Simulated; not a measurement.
# S8CuFeCr4, a composed functional: a self-consistent calculation at fixed positions

Program: an electronic-structure code (development build), plane waves with its own PAW datasets. The cell is strained, with displaced atoms. It was generated, and needn't be a real material.

## Input

Lengths are in Å, energies in eV and positions fractional. Keys for the starting density, mixing and convergence are left out.

```yaml
crystal:
  lattice:
    - [0.011144, 4.877859, 4.901562]
    - [4.91491, -0.011712, 4.924418]
    - [4.914707, 4.900512, -0.011509]
  atoms:
    - { symbol: S, position: [0.628413, 0.602259, 0.627851] }
    - { symbol: S, position: [0.191153, 0.59468, 0.59159] }
    - { symbol: S, position: [0.608894, 0.617963, 0.170736] }
    - { symbol: S, position: [0.657929, 0.136875, 0.593274] }
    - { symbol: S, position: [0.114897, 0.154923, 0.134202] }
    - { symbol: S, position: [0.61491, 0.103719, 0.138448] }
    - { symbol: S, position: [0.11412, 0.136482, 0.598336] }
    - { symbol: S, position: [0.126163, 0.611305, 0.121272] }
    - { symbol: Cu, position: [0.737815, 0.732909, 0.747355] }
    - { symbol: Fe, position: [0.986651, 0.002352, 0.035537] }
    - { symbol: Cr, position: [0.363761, 0.394244, 0.3694] }
    - { symbol: Cr, position: [0.87018, 0.387165, 0.372385] }
    - { symbol: Cr, position: [0.356148, 0.374372, 0.885066] }
    - { symbol: Cr, position: [0.368906, 0.890738, 0.369704] }
kpoints:
  mp_grid: { grid: [3, 3, 3], shift: [0.0, 0.5, 0.0] }
magnetization:
  spin_polarized: false
scf:
  occupations: { method: fermi_dirac }
  lower_state_search: "off"
hamiltonian:
  pseudopotentials: { kind: paw }
  xc: { exchange: r2scan, correlation: pbe }
basis:
  ecutwfc: 500
```

## Result

- Free energy: -31895.9551 eV per cell, -2278.2825 eV per atom (its zero depends on the PAW datasets)
- Energy extrapolated to zero smearing: -31895.6542 eV per cell
- Valence electrons: 139
- k-points at the start of the run: 14
- Spin: not polarised

Electrons near each atom are the smooth valence density's integral over a sphere (radii in Å: S 1.32, Cu 1.40, Fe 1.40, Cr 1.40). The spheres may overlap, only waves up to 11 Å⁻¹ are summed, and the values aren't ionic charges.

| Atom | Electrons |
|---|---|
| S 1 | 5.64 |
| S 2 | 5.65 |
| S 3 | 5.57 |
| S 4 | 5.42 |
| S 5 | 5.67 |
| S 6 | 5.57 |
| S 7 | 5.45 |
| S 8 | 5.57 |
| Cu 9 | 18.74 |
| Fe 10 | 15.93 |
| Cr 11 | 13.61 |
| Cr 12 | 13.83 |
| Cr 13 | 13.48 |
| Cr 14 | 13.59 |

Long-wave Fourier components of the smooth valence density, as its integral over the cell times exp(-iG·r), in electrons:

| h k l | d, Å | Re | Im |
|---|---|---|---|
| 0 1 0 | 5.680 | -7.84 | -1.55 |
| 0 0 1 | 5.680 | -5.59 | -7.54 |
| 1 1 1 | 5.662 | -2.83 | 0.88 |
| 1 0 0 | 5.645 | -3.53 | -0.79 |
| 1 1 0 | 4.919 | -3.34 | -2.50 |
| 0 1 1 | 4.909 | -2.08 | -5.03 |
| 1 0 1 | 4.895 | -3.37 | -3.85 |
| 0 1 -1 | 3.482 | 27.5 | 3.21 |
| 1 2 1 | 3.479 | 27.1 | 6.56 |
| 1 0 -1 | 3.471 | 27.8 | 2.59 |
| 1 1 2 | 3.470 | 26.9 | 0.93 |
| 1 -1 0 | 3.462 | 27.9 | 5.14 |
| 2 1 1 | 3.458 | 27.0 | 5.67 |
| 1 2 0 | 2.971 | 26.4 | -25.7 |

This state isn't known to be the ground state.
